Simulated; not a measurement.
# Ge2Nb, a composed functional: a self-consistent calculation at fixed positions

Program: an electronic-structure code (development build), plane waves with its own PAW datasets. The cell is a known structure type with other elements put in, at an estimated volume. It was generated, and needn't be a real material.

## Input

Lengths are in Å, energies in eV and positions fractional. Keys for the starting density, mixing and convergence are left out.

```yaml
crystal:
  lattice:
    - [0.0, 3.335104, 0.0]
    - [3.335104, 0.0, 0.0]
    - [1.667552, 1.667552, -4.114635]
  atoms:
    - { symbol: Ge, position: [0.3333, 0.3333, 0.3334] }
    - { symbol: Ge, position: [0.6667, 0.6667, 0.6666] }
    - { symbol: Nb, position: [0.0, 0.0, 0.0] }
kpoints:
  mp_grid: { grid: [6, 6, 5], shift: [0.5, 0.5, 0.5] }
magnetization:
  spin_polarized: false
scf:
  occupations: { method: fermi_dirac }
  lower_state_search: "off"
hamiltonian:
  pseudopotentials: { kind: paw }
  xc: { exchange: { rpw86: 0.16, b88: 0.84 }, correlation: lyp }
basis:
  ecutwfc: 420
```

## Result

- Free energy: -13185.8980 eV per cell, -4395.2993 eV per atom (its zero depends on the PAW datasets)
- Energy extrapolated to zero smearing: -13185.8809 eV per cell
- Valence electrons: 41
- k-points at the start of the run: 54
- Spin: not polarised

Electrons near each atom are the smooth valence density's integral over a sphere (radii in Å: Ge 1.40, Nb 1.40). The spheres may overlap, only waves up to 11 Å⁻¹ are summed, and the values aren't ionic charges.

| Atom | Electrons |
|---|---|
| Ge 1 | 13.37 |
| Ge 2 | 13.37 |
| Nb 3 | 11.63 |

Long-wave Fourier components of the smooth valence density, as the integral over the cell of the density times exp(-iG·r), in electrons:

| h k l | d, Å | Re | Im |
|---|---|---|---|
| 0 0 1 | 4.115 | -2.22 | 0.00 |
| 0 1 0 | 3.091 | -2.82 | 0.00 |
| 0 1 1 | 3.091 | -2.81 | 0.00 |
| 1 0 0 | 3.091 | -2.82 | 0.00 |
| 1 0 1 | 3.091 | -2.81 | 0.00 |
| 1 1 1 | 2.358 | 21.5 | 0.00 |
| 1 -1 0 | 2.358 | 21.5 | 0.00 |
| 0 1 2 | 2.119 | 19.4 | 0.00 |
| 0 1 -1 | 2.119 | 19.4 | 0.00 |
| 1 0 2 | 2.119 | 19.4 | 0.00 |
| 1 0 -1 | 2.119 | 19.4 | 0.00 |
| 0 0 2 | 2.057 | -3.61 | 0.00 |
| 1 1 0 | 2.046 | -3.62 | 0.00 |
| 1 1 2 | 2.046 | -3.61 | 0.00 |

This state isn't known to be the ground state.
